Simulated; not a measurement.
# Cl6HfTe4, a composed functional: a self-consistent calculation at fixed positions

Program: an electronic-structure code (development build), plane waves with its own PAW datasets. The cell is strained, with displaced atoms. It was generated, and needn't be a real material.

## Input

Lengths are in Å, energies in eV and positions fractional. Keys for the starting density, mixing and convergence are left out.

```yaml
crystal:
  lattice:
    - [6.958529, 0.152404, -0.019655]
    - [0.796333, 6.878959, -0.200014]
    - [2.021287, 1.858528, 7.459953]
  atoms:
    - { symbol: Cl, position: [0.130068, 0.630675, 0.115147] }
    - { symbol: Cl, position: [0.887033, 0.338402, 0.889707] }
    - { symbol: Hf, position: [0.006772, 0.021498, 0.003123] }
    - { symbol: Cl, position: [0.231169, 0.035433, 0.687787] }
    - { symbol: Cl, position: [0.770254, 0.990968, 0.308988] }
    - { symbol: Cl, position: [0.242598, 0.119163, 0.11479] }
    - { symbol: Cl, position: [0.720429, 0.88162, 0.906551] }
    - { symbol: Te, position: [0.496214, 0.42314, 0.290838] }
    - { symbol: Te, position: [0.535903, 0.603212, 0.706657] }
    - { symbol: Te, position: [0.262151, 0.688334, 0.444876] }
    - { symbol: Te, position: [0.713043, 0.302609, 0.532018] }
kpoints:
  mp_grid: { grid: [3, 3, 3], shift: [0.5, 0.0, 0.5] }
magnetization:
  spin_polarized: false
scf:
  occupations: { method: methfessel_paxton, width: 0.0356 }
  lower_state_search: "off"
hamiltonian:
  pseudopotentials: { kind: paw }
  xc: { exchange: rpw86, correlation: none }
basis:
  ecutwfc: 420
```

## Result

- Free energy: -49966.9089 eV per cell, -4542.4463 eV per atom (its zero depends on the PAW datasets)
- Energy extrapolated to zero smearing: -49966.9089 eV per cell
- Valence electrons: 132
- k-points at the start of the run: 14
- Spin: not polarised

Electrons near each atom are the smooth valence density's integral over a sphere (radii in Å: Cl 1.28, Hf 1.40, Te 1.40). The spheres may overlap, only waves up to 11 Å⁻¹ are summed, and the values aren't ionic charges.

| Atom | Electrons |
|---|---|
| Cl 1 | 6.16 |
| Cl 2 | 6.29 |
| Hf 3 | 23.87 |
| Cl 4 | 6.20 |
| Cl 5 | 6.22 |
| Cl 6 | 6.28 |
| Cl 7 | 6.17 |
| Te 8 | 14.05 |
| Te 9 | 13.88 |
| Te 10 | 13.94 |
| Te 11 | 13.98 |

Long-wave Fourier components of the smooth valence density, as its integral over the cell times exp(-iG·r), in electrons:

| h k l | d, Å | Re | Im |
|---|---|---|---|
| 0 0 1 | 7.515 | 3.70 | -3.34 |
| 0 1 0 | 6.713 | 3.55 | -3.15 |
| 1 0 0 | 6.705 | 0.93 | 0.87 |
| 1 0 1 | 5.708 | 26.7 | -2.62 |
| 0 1 1 | 5.621 | 29.8 | -1.09 |
| 1 1 0 | 4.950 | 57.9 | -5.56 |
| 1 1 1 | 4.938 | 16.5 | -11.0 |
| 1 -1 0 | 4.561 | 20.9 | 3.13 |
| 0 1 -1 | 4.557 | 36.0 | -4.16 |
| 1 0 -1 | 4.508 | 46.0 | -0.57 |
| 1 -1 1 | 3.930 | 26.6 | 6.39 |
| 1 -1 -1 | 3.870 | 32.9 | 3.57 |
| 0 0 2 | 3.757 | 16.3 | 1.16 |
| 1 0 2 | 3.662 | 26.4 | -0.96 |

This state isn't known to be the ground state.
